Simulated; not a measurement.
# Ce12Al4, PBE: a self-consistent calculation at fixed positions

Program: an electronic-structure code (development build), plane waves with its own PAW datasets. The cell is strained, with displaced atoms. It was generated, and needn't be a real material.

## Input

Lengths are in Å, energies in eV and positions fractional. Keys for the starting density, mixing and convergence are left out.

```yaml
crystal:
  lattice:
    - [12.04930284, 0.15370607, 0.27273341]
    - [0.06583525, 5.35832164, 0.08427086]
    - [0.18558997, 0.10851013, 6.91371869]
  atoms:
    - { symbol: Ce, position: [0.6563694, 0.24639225, 0.48251511] }
    - { symbol: Ce, position: [0.34361469, 0.7546155, 0.50418543] }
    - { symbol: Ce, position: [0.18940227, 0.24992919, 0.04115744] }
    - { symbol: Ce, position: [0.80589982, 0.75084229, 0.96150046] }
    - { symbol: Ce, position: [0.43967395, 0.24423753, 0.7930331] }
    - { symbol: Ce, position: [0.56142129, 0.74725858, 0.21261815] }
    - { symbol: Al, position: [0.16336254, 0.23269488, 0.491185] }
    - { symbol: Al, position: [0.83381756, 0.76434626, 0.50615856] }
    - { symbol: Ce, position: [0.93541212, 0.24444536, 0.22455226] }
    - { symbol: Ce, position: [0.06291285, 0.73468379, 0.79404287] }
    - { symbol: Al, position: [0.68498849, 0.22620957, 0.94800313] }
    - { symbol: Al, position: [0.31534628, 0.74154236, 0.05408885] }
    - { symbol: Ce, position: [0.40190966, 0.23717335, 0.2655527] }
    - { symbol: Ce, position: [0.59470696, 0.75950643, 0.73935413] }
    - { symbol: Ce, position: [0.92066401, 0.24288872, 0.73906301] }
    - { symbol: Ce, position: [0.06537579, 0.76101187, 0.26133617] }
kpoints:
  mp_grid: { grid: [2, 4, 3], shift: [0.5, 0.5, 0.0] }
magnetization:
  spin_polarized: false
scf:
  occupations: { method: fermi_dirac }
  lower_state_search: "off"
hamiltonian:
  pseudopotentials: { kind: paw }
  xc: pbe
basis:
  ecutwfc: 420
```

## Result

- Free energy: -81058.2202 eV per cell, -5066.1388 eV per atom (its zero depends on the PAW datasets)
- Energy extrapolated to zero smearing: -81057.1512 eV per cell
- Valence electrons: 156
- k-points at the start of the run: 12
- Spin: not polarised

Electrons near each atom are the smooth valence density's integral over a sphere (radii in Å: Ce 1.40, Al 1.40). The spheres may overlap, only waves up to 11 Å⁻¹ are summed, and the values aren't ionic charges.

| Atom | Electrons |
|---|---|
| Ce 1 | 9.43 |
| Ce 2 | 9.44 |
| Ce 3 | 9.51 |
| Ce 4 | 9.53 |
| Ce 5 | 9.46 |
| Ce 6 | 9.48 |
| Al 7 | 1.92 |
| Al 8 | 1.94 |
| Ce 9 | 9.47 |
| Ce 10 | 9.45 |
| Al 11 | 2.05 |
| Al 12 | 2.01 |
| Ce 13 | 9.57 |
| Ce 14 | 9.56 |
| Ce 15 | 9.47 |
| Ce 16 | 9.50 |

Long-wave Fourier components of the smooth valence density, as its integral over the cell times exp(-iG·r), in electrons:

| h k l | d, Å | Re | Im |
|---|---|---|---|
| 1 0 0 | 12.035 | -2.27 | 1.02 |
| 0 0 1 | 6.905 | 5.45 | -1.39 |
| 1 0 1 | 6.120 | 2.72 | -0.52 |
| 2 0 0 | 6.018 | 18.4 | 0.75 |
| 1 0 -1 | 5.867 | 21.9 | 0.13 |
| 0 1 0 | 5.355 | 2.99 | 0.00 |
| 1 1 0 | 4.937 | -4.31 | 0.35 |
| 1 -1 0 | 4.850 | 2.64 | 0.45 |
| 2 0 1 | 4.651 | -1.87 | -1.58 |
| 2 0 -1 | 4.431 | -1.64 | -0.54 |
| 0 1 1 | 4.296 | -4.60 | -0.02 |
| 0 1 -1 | 4.171 | 3.04 | 1.56 |
| 1 1 1 | 4.111 | -23.0 | -0.04 |
| 2 1 0 | 4.049 | 17.2 | 1.73 |

This state isn't known to be the ground state.
